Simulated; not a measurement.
# F6W2, r2SCAN +U with spin-orbit coupling: a self-consistent calculation at fixed positions

Program: an electronic-structure code (development build), plane waves with its own PAW datasets. The cell is a known structure type with other elements put in, at an estimated volume. It was generated, and needn't be a real material.

## Input

Lengths are in Å, energies in eV and positions fractional. Keys for the starting density, mixing and convergence are left out.

```yaml
crystal:
  lattice:
    - [3.960629, 3.960629, 0.0]
    - [0.0, 3.960629, 3.960629]
    - [3.960629, 0.0, 3.960629]
  atoms:
    - { symbol: F, position: [0.25, 0.75, 0.25] }
    - { symbol: F, position: [0.75, 0.25, 0.75] }
    - { symbol: F, position: [0.25, 0.25, 0.75] }
    - { symbol: F, position: [0.75, 0.75, 0.25] }
    - { symbol: F, position: [0.25, 0.75, 0.75] }
    - { symbol: F, position: [0.75, 0.25, 0.25] }
    - { symbol: W, position: [0.0, 0.0, 0.0], spin: 1, spin_axis: [0.70711, 0.70711, 0.0] }
    - { symbol: W, position: [0.5, 0.5, 0.5], spin: 1, spin_axis: [0.70711, 0.70711, 0.0] }
kpoints:
  mp_grid: { grid: [4, 4, 4], shift: [0.0, 0.0, 0.0] }
magnetization:
  noncollinear: true
  spin_orbit: true
scf:
  occupations: { method: fermi_dirac, width: 0.0765 }
hamiltonian:
  pseudopotentials: { kind: paw_fr }
  xc: r2scan
  hubbard:
    projectors: all-electron-ortho-atomic
    sites: [{ species: W, l: d, u: 4.52, j: 0.74 }]
basis:
  ecutwfc: 500
```

## Result

- Free energy: -25600.4433 eV per cell, -3200.0554 eV per atom (its zero depends on the PAW datasets)
- Energy extrapolated to zero smearing: -25600.4433 eV per cell
- Valence electrons: 70
- k-points at the start of the run: 64 (the crystal's symmetry wasn't imposed)
- Spin: spinor wavefunctions
- Total spin moment of the cell: about (0.0, 0.0, 0.0) μB

Electrons near each atom are the smooth valence density's integral over a sphere (radii in Å: F 0.96, W 1.40). The spheres may overlap, only waves up to 11 Å⁻¹ are summed, and the values aren't ionic charges. The spin moments are the program's own, under a smooth weight round each atom that overlaps its neighbours', so an atom can show some of a neighbour's spin and they needn't add up to the total.

| Atom | Electrons | Spin moment (x, y, z), μB |
|---|---|---|
| F 1 | 6.87 | 0.00, 0.00, 0.00 |
| F 2 | 6.87 | 0.00, 0.00, 0.00 |
| F 3 | 6.87 | 0.00, 0.00, 0.00 |
| F 4 | 6.87 | 0.00, 0.00, 0.00 |
| F 5 | 6.87 | 0.00, 0.00, 0.00 |
| F 6 | 6.87 | 0.00, 0.00, 0.00 |
| W 7 | 12.93 | -1.30, -1.30, 0.00 |
| W 8 | 12.93 | 1.30, 1.30, 0.00 |

Eigenvalues of the Hubbard occupation matrices (spin and orbital together):

- W 7 5d: 0.10 0.10 0.10 0.20 0.20 0.20 0.20 0.98 0.98 0.98
- W 8 5d: 0.10 0.10 0.10 0.20 0.20 0.20 0.20 0.98 0.98 0.98

Long-wave Fourier components of the smooth valence density, as its integral over the cell times exp(-iG·r), in electrons:

| h k l | d, Å | Re | Im |
|---|---|---|---|
| 0 1 1 | 3.961 | 30.7 | 0.00 |
| 1 0 1 | 3.961 | 30.7 | 0.00 |
| 1 1 0 | 3.961 | 30.7 | 0.00 |
| 0 1 -1 | 2.801 | 2.95 | 0.00 |
| 1 0 -1 | 2.801 | 2.94 | 0.00 |
| 1 1 2 | 2.801 | 2.94 | 0.00 |
| 1 -1 0 | 2.801 | 2.94 | 0.00 |
| 1 2 1 | 2.801 | 2.94 | 0.00 |
| 2 1 1 | 2.801 | 2.94 | 0.00 |
| 0 0 2 | 2.287 | -17.1 | 0.00 |
| 0 2 0 | 2.287 | -17.1 | 0.00 |
| 2 0 0 | 2.287 | -17.1 | 0.00 |
| 2 2 2 | 2.287 | -17.1 | 0.00 |
| 0 2 2 | 1.980 | 31.8 | 0.00 |

This state isn't known to be the ground state.
